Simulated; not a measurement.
# Br4Os, r2SCAN with spin-orbit coupling: a self-consistent calculation at fixed positions

Program: an electronic-structure code (development build), plane waves with its own PAW datasets. The cell is a known structure type with other elements put in, then strained and with its atoms displaced. It was generated, and needn't be a real material.

## Input

Lengths are in Å, energies in eV and positions fractional. Keys for the starting density, mixing and convergence are left out.

```yaml
crystal:
  lattice:
    - [4.150458, 4.273514, -0.072915]
    - [4.236576, -4.355525, -0.040227]
    - [0.050799, 0.013977, -3.718506]
  atoms:
    - { symbol: Br, position: [0.193231, 0.850778, 0.496759] }
    - { symbol: Br, position: [0.774502, 0.176048, 0.532849] }
    - { symbol: Os, position: [0.019589, 0.996914, 0.941246], spin: 2, spin_axis: [0.01366, 0.00376, -0.9999] }
    - { symbol: Br, position: [0.331177, 0.304884, 0.987884] }
    - { symbol: Br, position: [0.775576, 0.684002, 0.99875] }
kpoints:
  mp_grid: { grid: [3, 3, 5], shift: [0.5, 0.0, 0.0] }
magnetization:
  noncollinear: true
  spin_orbit: true
scf:
  occupations: { method: fermi_dirac, width: 0.0843 }
hamiltonian:
  pseudopotentials: { kind: paw_fr }
  xc: r2scan
basis:
  ecutwfc: 500
```

## Result

- Free energy: -22530.3584 eV per cell, -4506.0717 eV per atom (its zero depends on the PAW datasets)
- Energy extrapolated to zero smearing: -22530.3474 eV per cell
- Valence electrons: 44
- k-points at the start of the run: 45
- Spin: spinor wavefunctions
- Total spin moment of the cell: about (0.0, 0.0, -1.8) μB

Electrons near each atom are the smooth valence density's integral over a sphere (radii in Å: Br 1.40, Os 1.40). The spheres may overlap, only waves up to 11 Å⁻¹ are summed, and the values aren't ionic charges. The spin moments are the program's own, under a smooth weight round each atom that overlaps its neighbours', so an atom can show some of a neighbour's spin and they needn't add up to the total.

| Atom | Electrons | Spin moment (x, y, z), μB |
|---|---|---|
| Br 1 | 6.55 | 0.00, 0.00, -0.13 |
| Br 2 | 6.16 | 0.00, 0.00, -0.07 |
| Os 3 | 15.05 | 0.01, 0.01, -0.93 |
| Br 4 | 6.05 | 0.00, 0.00, -0.12 |
| Br 5 | 6.16 | 0.00, 0.00, -0.16 |

Long-wave Fourier components of the smooth valence density, as its integral over the cell times exp(-iG·r), in electrons:

| h k l | d, Å | Re | Im |
|---|---|---|---|
| 0 1 0 | 6.073 | 15.2 | -0.44 |
| 1 0 0 | 5.954 | 14.4 | -0.74 |
| 1 -1 0 | 4.314 | 13.9 | -5.97 |
| 1 1 0 | 4.192 | 12.5 | 1.25 |
| 0 0 1 | 3.717 | 10.1 | 4.99 |
| 0 1 1 | 3.191 | 4.11 | 3.98 |
| 1 0 1 | 3.189 | 6.16 | 2.53 |
| 0 1 -1 | 3.151 | 2.64 | -3.26 |
| 1 0 -1 | 3.119 | 6.24 | -4.19 |
| 0 2 0 | 3.037 | 2.34 | 0.55 |
| 2 0 0 | 2.977 | -0.19 | 0.17 |
| 1 -1 1 | 2.827 | 15.9 | 0.56 |
| 1 1 1 | 2.820 | -1.01 | 3.86 |
| 1 -1 -1 | 2.805 | 15.4 | -5.08 |

This state isn't known to be the ground state.
